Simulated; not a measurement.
# Ir4Ge8Tb3, PBE: a self-consistent calculation at fixed positions

Program: an electronic-structure code (development build), plane waves with its own PAW datasets. The cell is a crystal's, with a point defect. It was generated, and needn't be a real material.

## Input

Lengths are in Å, energies in eV and positions fractional. Keys for the starting density, mixing and convergence are left out.

```yaml
crystal:
  lattice:
    - [0.041477, -0.067346, 9.023606]
    - [4.274798, 0.035645, 0.020047]
    - [2.183375, 7.952168, -4.562703]
  atoms:
    - { symbol: Ir, position: [0.378475, 0.358204, 0.277051] }
    - { symbol: Ir, position: [0.123626, 0.664262, 0.737175] }
    - { symbol: Ir, position: [0.614144, 0.652282, 0.705918] }
    - { symbol: Ir, position: [0.889461, 0.362824, 0.283542] }
    - { symbol: Ge, position: [0.631268, 0.240039, 0.587241] }
    - { symbol: Ge, position: [0.05179, 0.812072, 0.382075] }
    - { symbol: Ge, position: [0.356839, 0.79261, 0.411284] }
    - { symbol: Ge, position: [0.94312, 0.188935, 0.59934] }
    - { symbol: Ge, position: [0.578119, 0.426185, 0.159316] }
    - { symbol: Ge, position: [0.418642, 0.556897, 0.834451] }
    - { symbol: Tb, position: [0.717975, 0.054377, 0.991497] }
    - { symbol: Ge, position: [0.058434, 0.428008, 0.147164] }
    - { symbol: Ge, position: [0.945719, 0.575671, 0.85591] }
    - { symbol: Tb, position: [0.69862, 0.76723, 0.415588] }
    - { symbol: Tb, position: [0.300178, 0.259293, 0.586186] }
kpoints:
  mp_grid: { grid: [3, 5, 3], shift: [0.5, 0.0, 0.5] }
magnetization:
  spin_polarized: false
scf:
  occupations: { method: fermi_dirac }
  lower_state_search: "off"
hamiltonian:
  pseudopotentials: { kind: paw }
  xc: pbe
basis:
  ecutwfc: 420
```

## Result

- Free energy: -111923.3208 eV per cell, -7461.5547 eV per atom (its zero depends on the PAW datasets)
- Energy extrapolated to zero smearing: -111922.0656 eV per cell
- Valence electrons: 237
- k-points at the start of the run: 23
- Spin: not polarised

Electrons near each atom are the smooth valence density's integral over a sphere (radii in Å: Ir 1.40, Ge 1.40, Tb 1.40). The spheres may overlap, only waves up to 11 Å⁻¹ are summed, and the values aren't ionic charges.

| Atom | Electrons |
|---|---|
| Ir 1 | 16.05 |
| Ir 2 | 16.03 |
| Ir 3 | 16.23 |
| Ir 4 | 16.21 |
| Ge 5 | 13.37 |
| Ge 6 | 13.15 |
| Ge 7 | 13.31 |
| Ge 8 | 13.06 |
| Ge 9 | 13.18 |
| Ge 10 | 13.31 |
| Tb 11 | 16.83 |
| Ge 12 | 13.16 |
| Ge 13 | 13.14 |
| Tb 14 | 17.00 |
| Tb 15 | 17.07 |

Long-wave Fourier components of the smooth valence density, as its integral over the cell times exp(-iG·r), in electrons:

| h k l | d, Å | Re | Im |
|---|---|---|---|
| 0 0 1 | 7.899 | -36.9 | -0.14 |
| 1 0 -1 | 7.887 | 2.23 | 17.2 |
| 1 0 0 | 7.784 | -5.12 | 14.6 |
| 1 0 -2 | 4.579 | -9.08 | 12.7 |
| 1 0 1 | 4.518 | 7.86 | 9.92 |
| 2 0 -1 | 4.511 | -5.23 | -4.92 |
| 0 1 1 | 4.144 | -30.5 | -4.30 |
| 0 1 0 | 4.108 | -44.5 | -4.34 |
| 0 0 2 | 3.950 | -19.8 | 2.35 |
| 2 0 -2 | 3.943 | 3.40 | -3.09 |
| 2 0 0 | 3.892 | 11.8 | -5.59 |
| 1 1 0 | 3.877 | 4.80 | 16.4 |
| 1 -1 -1 | 3.849 | -13.0 | 8.50 |
| 1 1 1 | 3.493 | -7.33 | 19.0 |

This state isn't known to be the ground state.
